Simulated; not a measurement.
# MnCaP2Li2, a composed functional: a self-consistent calculation at fixed positions

Program: an electronic-structure code (development build), plane waves with its own PAW datasets. The cell is a crystal's, with a point defect. It was generated, and needn't be a real material.

## Input

Lengths are in Å, energies in eV and positions fractional. Keys for the starting density, mixing and convergence are left out.

```yaml
crystal:
  lattice:
    - [4.380413, -0.116798, 0.053803]
    - [-0.116798, 4.318681, 0.008605]
    - [0.077548, 0.012402, 6.076477]
  atoms:
    - { symbol: Mn, position: [0.009247, 0.995744, 0.033066], spin: 4.5 }
    - { symbol: Ca, position: [0.476386, 0.47241, 0.997404] }
    - { symbol: P, position: [0.950189, 0.502362, 0.754027] }
    - { symbol: P, position: [0.517252, 0.024623, 0.202767] }
    - { symbol: Li, position: [0.013512, 0.041361, 0.476298] }
    - { symbol: Li, position: [0.475752, 0.505278, 0.49207] }
kpoints:
  mp_grid: { grid: [4, 4, 3], shift: [0, 0, 0] }
magnetization:
  spin_polarized: true
scf:
  occupations: { method: fermi_dirac, width: 0.1094 }
hamiltonian:
  pseudopotentials: { kind: paw }
  xc:
    exchange: pbe
    correlation: pbe
    exx: { coeff: 0.36, omega: 0.194 }
basis:
  ecutwfc: 420
```

## Result

- Free energy: -7641.6843 eV per cell, -1273.6141 eV per atom (its zero depends on the PAW datasets)
- Energy extrapolated to zero smearing: -7641.6843 eV per cell
- Valence electrons: 41
- k-points at the start of the run: 26
- Spin: collinear
- Total spin moment of the cell: about 5.0 μB

Electrons near each atom are the smooth valence density's integral over a sphere (radii in Å: Mn 1.40, Ca 1.40, P 1.39, Li 1.40). The spheres may overlap, only waves up to 11 Å⁻¹ are summed, and the values aren't ionic charges. The spin moments are the program's own, from other spheres that don't overlap.

| Atom | Electrons | Spin moment, μB |
|---|---|---|
| Mn 1 | 14.06 | 4.28 |
| Ca 2 | 8.91 | 0.03 |
| P 3 | 4.57 | 0.02 |
| P 4 | 4.86 | 0.01 |
| Li 5 | 2.59 | 0.01 |
| Li 6 | 2.63 | 0.02 |

Long-wave Fourier components of the smooth valence density, as its integral over the cell times exp(-iG·r), in electrons:

| h k l | d, Å | Re | Im |
|---|---|---|---|
| 0 0 1 | 6.075 | 17.8 | -2.87 |
| 1 0 0 | 4.375 | 4.81 | -0.91 |
| 0 1 0 | 4.314 | 4.89 | -1.88 |
| 1 0 1 | 3.593 | 3.27 | 1.39 |
| 0 1 1 | 3.526 | 5.05 | -8.07 |
| 0 1 -1 | 3.509 | 5.87 | 7.02 |
| 1 0 -1 | 3.508 | 4.64 | -3.22 |
| 1 -1 0 | 3.158 | 16.1 | -1.14 |
| 0 0 2 | 3.038 | 15.4 | -4.28 |
| 1 1 0 | 2.992 | 15.6 | 0.98 |
| 1 -1 1 | 2.819 | 11.2 | -3.91 |
| 1 -1 -1 | 2.785 | 10.6 | 0.62 |
| 1 1 1 | 2.707 | 11.1 | -0.44 |
| 1 1 -1 | 2.663 | 9.80 | 4.00 |

This state isn't known to be the ground state.
